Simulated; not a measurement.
# Cu5Gd, PBE: a self-consistent calculation at fixed positions

Program: an electronic-structure code (development build), plane waves with its own PAW datasets. The cell matches entry 1524015 of the Crystallography Open Database, at 0.991 times its volume per atom.

## Input

Lengths are in Å, energies in eV and positions fractional. Keys for the starting density, mixing and convergence are left out.

```yaml
crystal:
  lattice:
    - [4.99558011, 0.0, 0.0]
    - [-2.49779005, 4.326302, 0.0]
    - [0.0, 0.0, 4.10814173]
  atoms:
    - { symbol: Cu, position: [0.5, 0.0, 0.5], spin: 1.0 }
    - { symbol: Cu, position: [0.5, 0.5, 0.5], spin: -1.0 }
    - { symbol: Cu, position: [0.0, 0.5, 0.5], spin: 1.0 }
    - { symbol: Cu, position: [0.3333, 0.6667, 0.0], spin: -1.0 }
    - { symbol: Cu, position: [0.6666, 0.3333, 0.0], spin: 1.0 }
    - { symbol: Gd, position: [0.0, 0.0, 0.0], spin: -7.0 }
kpoints:
  mp_grid: { grid: [4, 4, 5], shift: [0.0, 0.0, 0.0] }
magnetization:
  spin_polarized: true
scf:
  occupations: { method: tetrahedron }
hamiltonian:
  pseudopotentials: { kind: paw }
  xc: pbe
basis:
  ecutwfc: 420
```

## Result

- Free energy: -42459.1090 eV per cell, -7076.5182 eV per atom (its zero depends on the PAW datasets)
- Valence electrons: 113
- k-points at the start of the run: 30
- Spin: collinear
- Total spin moment of the cell: about -7.4 μB

Electrons near each atom are the smooth valence density's integral over a sphere (radii in Å: Cu 1.40, Gd 1.40). The spheres may overlap, only waves up to 11 Å⁻¹ are summed, and the values aren't ionic charges. The spin moments are the program's own, from other spheres that don't overlap.

| Atom | Electrons | Spin moment, μB |
|---|---|---|
| Cu 1 | 18.85 | -0.05 |
| Cu 2 | 18.85 | -0.05 |
| Cu 3 | 18.85 | -0.05 |
| Cu 4 | 18.80 | -0.02 |
| Cu 5 | 18.80 | -0.02 |
| Gd 6 | 15.76 | -6.98 |

Long-wave Fourier components of the smooth valence density, as its integral over the cell times exp(-iG·r), in electrons:

| h k l | d, Å | Re | Im |
|---|---|---|---|
| 0 1 0 | 4.326 | -19.8 | 0.00 |
| 1 0 0 | 4.326 | -19.8 | -0.01 |
| 1 -1 0 | 4.326 | -19.8 | -0.01 |
| 0 0 1 | 4.108 | -3.30 | 0.00 |
| 0 1 1 | 2.979 | 10.3 | 0.00 |
| 0 1 -1 | 2.979 | 10.3 | 0.00 |
| 1 0 1 | 2.979 | 10.3 | 0.00 |
| 1 0 -1 | 2.979 | 10.3 | 0.00 |
| 1 -1 1 | 2.979 | 10.3 | 0.00 |
| 1 -1 -1 | 2.979 | 10.3 | 0.00 |
| 1 1 0 | 2.498 | 21.9 | 0.01 |
| 1 -2 0 | 2.498 | 21.9 | 0.01 |
| 2 -1 0 | 2.498 | 21.9 | 0.02 |
| 0 2 0 | 2.163 | 31.3 | 0.00 |

This state isn't known to be the ground state.
